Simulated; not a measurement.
# Ti4C2S2, r2SCAN: a self-consistent calculation at fixed positions

Program: an electronic-structure code (development build), plane waves with its own PAW datasets. The cell is strained, with displaced atoms. It was generated, and needn't be a real material.

## Input

Lengths are in Å, energies in eV and positions fractional. Keys for the starting density, mixing and convergence are left out.

```yaml
crystal:
  lattice:
    - [1.587558, 2.752822, 0.003038]
    - [-1.610703, 2.766185, 0.016773]
    - [-0.047924, 0.039908, 11.09173]
  atoms:
    - { symbol: Ti, position: [0.315191, 0.356621, 0.102351] }
    - { symbol: Ti, position: [0.62257, 0.676294, 0.611807] }
    - { symbol: Ti, position: [0.315257, 0.32066, 0.397549] }
    - { symbol: Ti, position: [0.668168, 0.688107, 0.900135] }
    - { symbol: C, position: [0.984805, 0.021594, 0.01176] }
    - { symbol: C, position: [0.001295, 0.963368, 0.490521] }
    - { symbol: S, position: [0.621394, 0.680215, 0.252972] }
    - { symbol: S, position: [0.316281, 0.357075, 0.750947] }
kpoints:
  mp_grid: { grid: [6, 6, 2], shift: [0.0, 0.5, 0.0] }
magnetization:
  spin_polarized: false
scf:
  occupations: { method: fermi_dirac, width: 0.0444 }
  lower_state_search: "off"
hamiltonian:
  pseudopotentials: { kind: paw }
  xc: r2scan
basis:
  ecutwfc: 500
```

## Result

- Free energy: -12343.2798 eV per cell, -1542.9100 eV per atom (its zero depends on the PAW datasets)
- Energy extrapolated to zero smearing: -12343.2738 eV per cell
- Valence electrons: 68
- k-points at the start of the run: 36
- Spin: not polarised

Electrons near each atom are the smooth valence density's integral over a sphere (radii in Å: Ti 1.40, C 1.06, S 1.32). The spheres may overlap, only waves up to 11 Å⁻¹ are summed, and the values aren't ionic charges.

| Atom | Electrons |
|---|---|
| Ti 1 | 11.46 |
| Ti 2 | 11.26 |
| Ti 3 | 11.45 |
| Ti 4 | 11.25 |
| C 5 | 3.97 |
| C 6 | 3.91 |
| S 7 | 5.73 |
| S 8 | 5.78 |

Long-wave Fourier components of the smooth valence density, as its integral over the cell times exp(-iG·r), in electrons:

| h k l | d, Å | Re | Im |
|---|---|---|---|
| 0 0 1 | 11.091 | 0.46 | -0.13 |
| 0 0 2 | 5.546 | 8.05 | -0.23 |
| 0 0 3 | 3.697 | 1.89 | -1.67 |
| 0 1 0 | 2.777 | -10.8 | 1.41 |
| 0 0 4 | 2.773 | -14.5 | 1.46 |
| 1 1 0 | 2.759 | -11.3 | -0.43 |
| 1 0 0 | 2.757 | -11.7 | -2.14 |
| 0 1 1 | 2.701 | -11.3 | 0.31 |
| 0 1 -1 | 2.687 | 9.76 | 0.16 |
| 1 1 1 | 2.682 | 8.96 | 0.98 |
| 1 0 -1 | 2.678 | 11.2 | 2.75 |
| 1 0 1 | 2.673 | -9.16 | -0.08 |
| 1 1 -1 | 2.673 | -10.5 | 0.58 |
| 0 1 2 | 2.494 | 3.22 | 1.26 |

This state isn't known to be the ground state.
